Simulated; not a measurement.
# Sb2CrO2, HSE06: a self-consistent calculation at fixed positions

Program: an electronic-structure code (development build), plane waves with its own PAW datasets. The cell is a known structure type with other elements put in, at an estimated volume. It was generated, and needn't be a real material.

## Input

Lengths are in Å, energies in eV and positions fractional. Keys for the starting density, mixing and convergence are left out.

```yaml
crystal:
  lattice:
    - [0.0, 3.67604165, 0.0]
    - [3.67604165, 0.0, 0.0]
    - [1.83802082, 1.83802082, -5.96975495]
  atoms:
    - { symbol: Sb, position: [0.6574, 0.6574, 0.6852] }
    - { symbol: Sb, position: [0.3426, 0.3426, 0.3148] }
    - { symbol: Cr, position: [0.0, 0.0, 0.0], spin: 3.0 }
    - { symbol: O, position: [0.8686, 0.8686, 0.2628] }
    - { symbol: O, position: [0.1314, 0.1314, 0.7372] }
kpoints:
  mp_grid: { grid: [5, 5, 3], shift: [0, 0, 0] }
magnetization:
  spin_polarized: true
scf:
  occupations: { method: fermi_dirac }
hamiltonian:
  pseudopotentials: { kind: paw }
  xc: hse06
basis:
  ecutwfc: 420
```

## Result

- Free energy: -17481.4673 eV per cell, -3496.2935 eV per atom (its zero depends on the PAW datasets)
- Energy extrapolated to zero smearing: -17481.4299 eV per cell
- Valence electrons: 56
- k-points at the start of the run: 24
- Spin: collinear
- Total spin moment of the cell: about 2.0 μB

Electrons near each atom are the smooth valence density's integral over a sphere (radii in Å: Sb 1.40, Cr 1.40, O 0.95). The spheres may overlap, only waves up to 11 Å⁻¹ are summed, and the values aren't ionic charges. The spin moments are the program's own, from other spheres that don't overlap.

| Atom | Electrons | Spin moment, μB |
|---|---|---|
| Sb 1 | 12.84 | -0.03 |
| Sb 2 | 12.84 | -0.03 |
| Cr 3 | 15.73 | 1.62 |
| O 4 | 5.89 | -0.16 |
| O 5 | 5.89 | -0.16 |

Long-wave Fourier components of the smooth valence density, as its integral over the cell times exp(-iG·r), in electrons:

| h k l | d, Å | Re | Im |
|---|---|---|---|
| 0 0 1 | 5.970 | 1.38 | 0.00 |
| 0 1 1 | 3.513 | 5.85 | 0.00 |
| 1 0 1 | 3.513 | 5.85 | 0.00 |
| 0 1 0 | 3.513 | 5.85 | 0.00 |
| 1 0 0 | 3.513 | 5.85 | 0.00 |
| 0 0 2 | 2.985 | -11.3 | 0.00 |
| 0 1 2 | 2.700 | 17.9 | 0.00 |
| 0 1 -1 | 2.700 | 17.9 | 0.00 |
| 1 0 2 | 2.700 | 17.9 | 0.00 |
| 1 0 -1 | 2.700 | 17.9 | 0.00 |
| 1 1 1 | 2.599 | 32.0 | 0.00 |
| 1 -1 0 | 2.599 | 32.0 | 0.00 |
| 1 1 0 | 2.383 | 1.69 | 0.00 |
| 1 1 2 | 2.383 | 1.68 | 0.00 |

This state isn't known to be the ground state. A hybrid can settle in a wrong state on a partly filled d or f shell, so these values are doubtful.
